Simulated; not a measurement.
# Ho3Tb3Al9, a composed functional: a self-consistent calculation at fixed positions

Program: an electronic-structure code (development build), plane waves with its own PAW datasets. The cell is a known structure type with other elements put in, at an estimated volume. It was generated, and needn't be a real material.

## Input

Lengths are in Å, energies in eV and positions fractional. Keys for the starting density, mixing and convergence are left out.

```yaml
crystal:
  lattice:
    - [6.47286, 0.0, 0.0]
    - [0.0, 6.47286, 0.0]
    - [0.0, 0.0, 6.47286]
  atoms:
    - { symbol: Ho, position: [0.0, 0.5, 0.5] }
    - { symbol: Ho, position: [0.5, 0.0, 0.5] }
    - { symbol: Ho, position: [0.5, 0.5, 0.0] }
    - { symbol: Tb, position: [0.5, 0.0, 0.0] }
    - { symbol: Tb, position: [0.0, 0.5, 0.0] }
    - { symbol: Tb, position: [0.0, 0.0, 0.5] }
    - { symbol: Al, position: [0.0, 0.0, 0.0] }
    - { symbol: Al, position: [0.29015, 0.29015, 0.29015] }
    - { symbol: Al, position: [0.70985, 0.29015, 0.29015] }
    - { symbol: Al, position: [0.70985, 0.70985, 0.29015] }
    - { symbol: Al, position: [0.29015, 0.70985, 0.29015] }
    - { symbol: Al, position: [0.29015, 0.70985, 0.70985] }
    - { symbol: Al, position: [0.70985, 0.70985, 0.70985] }
    - { symbol: Al, position: [0.70985, 0.29015, 0.70985] }
    - { symbol: Al, position: [0.29015, 0.29015, 0.70985] }
kpoints:
  mp_grid: { grid: [3, 3, 3], shift: [0.5, 0.5, 0.5] }
magnetization:
  spin_polarized: false
scf:
  occupations: { method: fermi_dirac }
  lower_state_search: standard
hamiltonian:
  pseudopotentials: { kind: paw }
  xc: { exchange: r2scan, correlation: pbe }
basis:
  ecutwfc: 500
```

## Result

- Free energy: -68690.7384 eV per cell, -4579.3826 eV per atom (its zero depends on the PAW datasets)
- Energy extrapolated to zero smearing: -68690.1777 eV per cell
- Valence electrons: 147
- k-points at the start of the run: 14 (the crystal's symmetry wasn't imposed)
- Spin: not polarised

Electrons near each atom are the smooth valence density's integral over a sphere (radii in Å: Ho 1.40, Tb 1.40, Al 1.40). The spheres may overlap, only waves up to 11 Å⁻¹ are summed, and the values aren't ionic charges.

| Atom | Electrons |
|---|---|
| Ho 1 | 19.49 |
| Ho 2 | 19.49 |
| Ho 3 | 19.49 |
| Tb 4 | 17.00 |
| Tb 5 | 17.00 |
| Tb 6 | 17.00 |
| Al 7 | 1.76 |
| Al 8 | 2.44 |
| Al 9 | 2.44 |
| Al 10 | 2.44 |
| Al 11 | 2.44 |
| Al 12 | 2.44 |
| Al 13 | 2.44 |
| Al 14 | 2.44 |
| Al 15 | 2.44 |

Long-wave Fourier components of the smooth valence density, as its integral over the cell times exp(-iG·r), in electrons:

| h k l | d, Å | Re | Im |
|---|---|---|---|
| 0 0 1 | 6.473 | -4.31 | 0.00 |
| 0 1 0 | 6.473 | -4.31 | 0.00 |
| 1 0 0 | 6.473 | -4.31 | 0.00 |
| 0 1 1 | 4.577 | -29.7 | 0.00 |
| 0 1 -1 | 4.577 | -29.7 | 0.00 |
| 1 0 1 | 4.577 | -29.7 | 0.00 |
| 1 0 -1 | 4.577 | -29.7 | 0.00 |
| 1 1 0 | 4.577 | -29.7 | 0.00 |
| 1 -1 0 | 4.577 | -29.7 | 0.00 |
| 1 1 1 | 3.737 | 7.00 | 0.00 |
| 1 1 -1 | 3.737 | 7.00 | 0.00 |
| 1 -1 1 | 3.737 | 7.00 | 0.00 |
| 1 -1 -1 | 3.737 | 7.00 | 0.00 |
| 0 0 2 | 3.236 | 75.0 | 0.00 |

This state isn't known to be the ground state.
